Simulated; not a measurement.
# P4Cl4Sn4, r2SCAN: a self-consistent calculation at fixed positions

Program: an electronic-structure code (development build), plane waves with its own PAW datasets. The cell is a known structure type with other elements put in, then strained and with its atoms displaced. It was generated, and needn't be a real material.

## Input

Lengths are in Å, energies in eV and positions fractional. Keys for the starting density, mixing and convergence are left out.

```yaml
crystal:
  lattice:
    - [6.09104, -0.140069, 0.061286]
    - [-0.099804, 4.479097, -0.10594]
    - [0.101403, -0.246003, 10.215059]
  atoms:
    - { symbol: P, position: [0.406455, 0.201112, 0.553552] }
    - { symbol: P, position: [0.126415, 0.737078, 0.016328] }
    - { symbol: P, position: [0.929746, 0.237839, 0.981299] }
    - { symbol: P, position: [0.585538, 0.723381, 0.476348] }
    - { symbol: Cl, position: [0.383346, 0.259612, 0.857923] }
    - { symbol: Cl, position: [0.147238, 0.765502, 0.366967] }
    - { symbol: Cl, position: [0.974041, 0.212612, 0.631821] }
    - { symbol: Cl, position: [0.571528, 0.758807, 0.140985] }
    - { symbol: Sn, position: [0.210591, 0.242763, 0.084096] }
    - { symbol: Sn, position: [0.298796, 0.795524, 0.581586] }
    - { symbol: Sn, position: [0.682258, 0.262827, 0.411936] }
    - { symbol: Sn, position: [0.812974, 0.739292, 0.902107] }
kpoints:
  mp_grid: { grid: [3, 4, 2], shift: [0.0, 0.5, 0.0] }
magnetization:
  spin_polarized: false
scf:
  occupations: { method: fermi_dirac }
  lower_state_search: "off"
hamiltonian:
  pseudopotentials: { kind: paw }
  xc: r2scan
basis:
  ecutwfc: 500
```

## Result

- Free energy: -31511.7504 eV per cell, -2625.9792 eV per atom (its zero depends on the PAW datasets)
- Energy extrapolated to zero smearing: -31511.6113 eV per cell
- Valence electrons: 104
- k-points at the start of the run: 12
- Spin: not polarised

Electrons near each atom are the smooth valence density's integral over a sphere (radii in Å: P 1.39, Cl 1.28, Sn 1.40). The spheres may overlap, only waves up to 11 Å⁻¹ are summed, and the values aren't ionic charges.

| Atom | Electrons |
|---|---|
| P 1 | 5.54 |
| P 2 | 4.91 |
| P 3 | 5.18 |
| P 4 | 5.22 |
| Cl 5 | 6.23 |
| Cl 6 | 6.27 |
| Cl 7 | 6.20 |
| Cl 8 | 6.18 |
| Sn 9 | 12.79 |
| Sn 10 | 13.17 |
| Sn 11 | 12.56 |
| Sn 12 | 12.41 |

Long-wave Fourier components of the smooth valence density, as its integral over the cell times exp(-iG·r), in electrons:

| h k l | d, Å | Re | Im |
|---|---|---|---|
| 0 0 1 | 10.205 | -0.87 | 1.38 |
| 1 0 0 | 6.086 | -1.74 | -7.44 |
| 1 0 1 | 5.270 | 13.1 | 4.02 |
| 1 0 -1 | 5.185 | 12.1 | -3.35 |
| 0 0 2 | 5.103 | 29.6 | 0.15 |
| 0 1 0 | 4.472 | 4.02 | -0.19 |
| 0 1 -1 | 4.169 | 0.64 | -2.28 |
| 0 1 1 | 4.027 | -7.53 | 1.02 |
| 1 0 2 | 3.946 | -24.9 | -2.36 |
| 1 0 -2 | 3.875 | 25.1 | -2.89 |
| 1 -1 0 | 3.683 | 1.41 | -4.00 |
| 1 1 0 | 3.529 | -0.64 | -4.90 |
| 1 -1 1 | 3.521 | 30.8 | 6.27 |
| 0 1 -2 | 3.444 | 3.08 | 4.72 |

This state isn't known to be the ground state.
